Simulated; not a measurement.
# In6Tm2, LDA: a self-consistent calculation at fixed positions

Program: an electronic-structure code (development build), plane waves with its own PAW datasets. The cell matches entry 2310954 of the Crystallography Open Database, at 0.993 times its volume per atom.

## Input

Lengths are in Å, energies in eV and positions fractional. Keys for the starting density, mixing and convergence are left out.

```yaml
crystal:
  lattice:
    - [4.55087032, 0.0, 0.0]
    - [0.0, 9.10174064, 0.0]
    - [0.0, 0.0, 4.55087032]
  atoms:
    - { symbol: In, position: [0.0, 0.25, 0.5] }
    - { symbol: In, position: [0.0, 0.75, 0.5] }
    - { symbol: In, position: [0.5, 0.0, 0.5] }
    - { symbol: In, position: [0.5, 0.5, 0.5] }
    - { symbol: In, position: [0.5, 0.25, 0.0] }
    - { symbol: In, position: [0.5, 0.75, 0.0] }
    - { symbol: Tm, position: [0.0, 0.0, 0.0], spin: 2.0 }
    - { symbol: Tm, position: [0.0, 0.5, 0.0], spin: -2.0 }
kpoints:
  mp_grid: { grid: [4, 2, 4], shift: [0.0, 0.5, 0.0] }
magnetization:
  spin_polarized: true
scf:
  occupations: { method: fermi_dirac }
hamiltonian:
  pseudopotentials: { kind: paw }
  xc: lda
basis:
  ecutwfc: 420
```

## Result

- Free energy: -58111.5684 eV per cell, -7263.9460 eV per atom (its zero depends on the PAW datasets)
- Energy extrapolated to zero smearing: -58111.2444 eV per cell
- Valence electrons: 124
- k-points at the start of the run: 6
- Spin: collinear
- Total spin moment of the cell: about 0.0 μB

Electrons near each atom are the smooth valence density's integral over a sphere (radii in Å: In 1.40, Tm 1.40). The spheres may overlap, only waves up to 11 Å⁻¹ are summed, and the values aren't ionic charges. The spin moments are the program's own, from other spheres that don't overlap.

| Atom | Electrons | Spin moment, μB |
|---|---|---|
| In 1 | 11.54 | 0.00 |
| In 2 | 11.54 | 0.00 |
| In 3 | 11.55 | 0.00 |
| In 4 | 11.55 | 0.00 |
| In 5 | 11.54 | 0.00 |
| In 6 | 11.54 | 0.00 |
| Tm 7 | 20.92 | 1.27 |
| Tm 8 | 20.92 | -1.26 |

Long-wave Fourier components of the smooth valence density, as its integral over the cell times exp(-iG·r), in electrons:

| h k l | d, Å | Re | Im |
|---|---|---|---|
| 0 0 1 | 4.551 | 18.0 | 0.00 |
| 0 2 0 | 4.551 | 18.0 | 0.00 |
| 1 0 0 | 4.551 | 18.0 | 0.00 |
| 0 2 1 | 3.218 | 16.6 | 0.00 |
| 0 2 -1 | 3.218 | 16.6 | 0.00 |
| 1 0 1 | 3.218 | 16.6 | 0.00 |
| 1 0 -1 | 3.218 | 16.6 | 0.00 |
| 1 2 0 | 3.218 | 16.6 | 0.00 |
| 1 -2 0 | 3.218 | 16.6 | 0.00 |
| 1 2 1 | 2.627 | 68.7 | 0.00 |
| 1 2 -1 | 2.627 | 68.7 | 0.00 |
| 1 -2 1 | 2.627 | 68.7 | 0.00 |
| 1 -2 -1 | 2.627 | 68.7 | 0.00 |
| 0 0 2 | 2.275 | 59.7 | 0.00 |

This state isn't known to be the ground state. An open f shell has many self-consistent states, and a run often ends in a higher one.
